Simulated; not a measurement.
# Ca2H2Br2, HSE06: a self-consistent calculation at fixed positions

Program: an electronic-structure code (development build), plane waves with its own PAW datasets. The cell is strained, with displaced atoms. It was generated, and needn't be a real material.

## Input

Lengths are in Å, energies in eV and positions fractional. Keys for the starting density, mixing and convergence are left out.

```yaml
crystal:
  lattice:
    - [3.802836, 0.049738, 0.020192]
    - [0.049738, 3.867993, 0.10321]
    - [0.041405, 0.211637, 7.716457]
  atoms:
    - { symbol: Ca, position: [0.951155, 0.547786, 0.13377] }
    - { symbol: Ca, position: [0.584953, 0.009201, 0.845828] }
    - { symbol: H, position: [0.029168, 0.077186, 0.993838] }
    - { symbol: H, position: [0.545841, 0.503539, 0.994207] }
    - { symbol: Br, position: [0.018125, 0.550058, 0.664686] }
    - { symbol: Br, position: [0.462773, 0.048237, 0.346553] }
kpoints:
  mp_grid: { grid: [3, 3, 2], shift: [0, 0, 0] }
magnetization:
  spin_polarized: false
scf:
  occupations: { method: fermi_dirac }
hamiltonian:
  pseudopotentials: { kind: paw }
  xc: hse06
basis:
  ecutwfc: 420
```

## Result

The hybrid ran on the mesh above. Its free energy and density were then corrected to a 5×5×3 mesh, by adding the change that a PBE run showed between the two meshes.

- Free energy: -9244.7103 eV per cell, -1540.7851 eV per atom (its zero depends on the PAW datasets)
- Valence electrons: 36
- k-points at the start of the run: 10
- Spin: not polarised

Electrons near each atom are the smooth valence density's integral over a sphere (radii in Å: Ca 1.40, H 0.66, Br 1.40). The spheres may overlap, only waves up to 11 Å⁻¹ are summed, and the values aren't ionic charges.

| Atom | Electrons |
|---|---|
| Ca 1 | 8.47 |
| Ca 2 | 8.47 |
| H 3 | 0.71 |
| H 4 | 0.72 |
| Br 5 | 6.15 |
| Br 6 | 6.11 |

Long-wave Fourier components of the smooth valence density, as its integral over the cell times exp(-iG·r), in electrons:

| h k l | d, Å | Re | Im |
|---|---|---|---|
| 0 0 1 | 7.708 | 6.19 | 0.99 |
| 0 1 0 | 3.863 | 0.19 | 1.22 |
| 0 0 2 | 3.854 | -4.73 | 0.03 |
| 1 0 0 | 3.802 | 0.72 | 4.09 |
| 0 1 1 | 3.530 | -1.04 | 4.29 |
| 1 0 1 | 3.423 | -0.46 | 1.05 |
| 1 0 -1 | 3.397 | 2.67 | 6.56 |
| 0 1 -1 | 3.381 | -0.56 | -3.01 |
| 0 1 2 | 2.805 | 2.13 | 13.8 |
| 1 1 0 | 2.745 | -12.6 | 3.29 |
| 1 0 2 | 2.720 | 0.10 | -13.9 |
| 1 0 -2 | 2.693 | 1.38 | 12.3 |
| 1 -1 0 | 2.676 | -11.3 | -2.13 |
| 0 1 -2 | 2.658 | -4.09 | -13.8 |

This state isn't known to be the ground state.
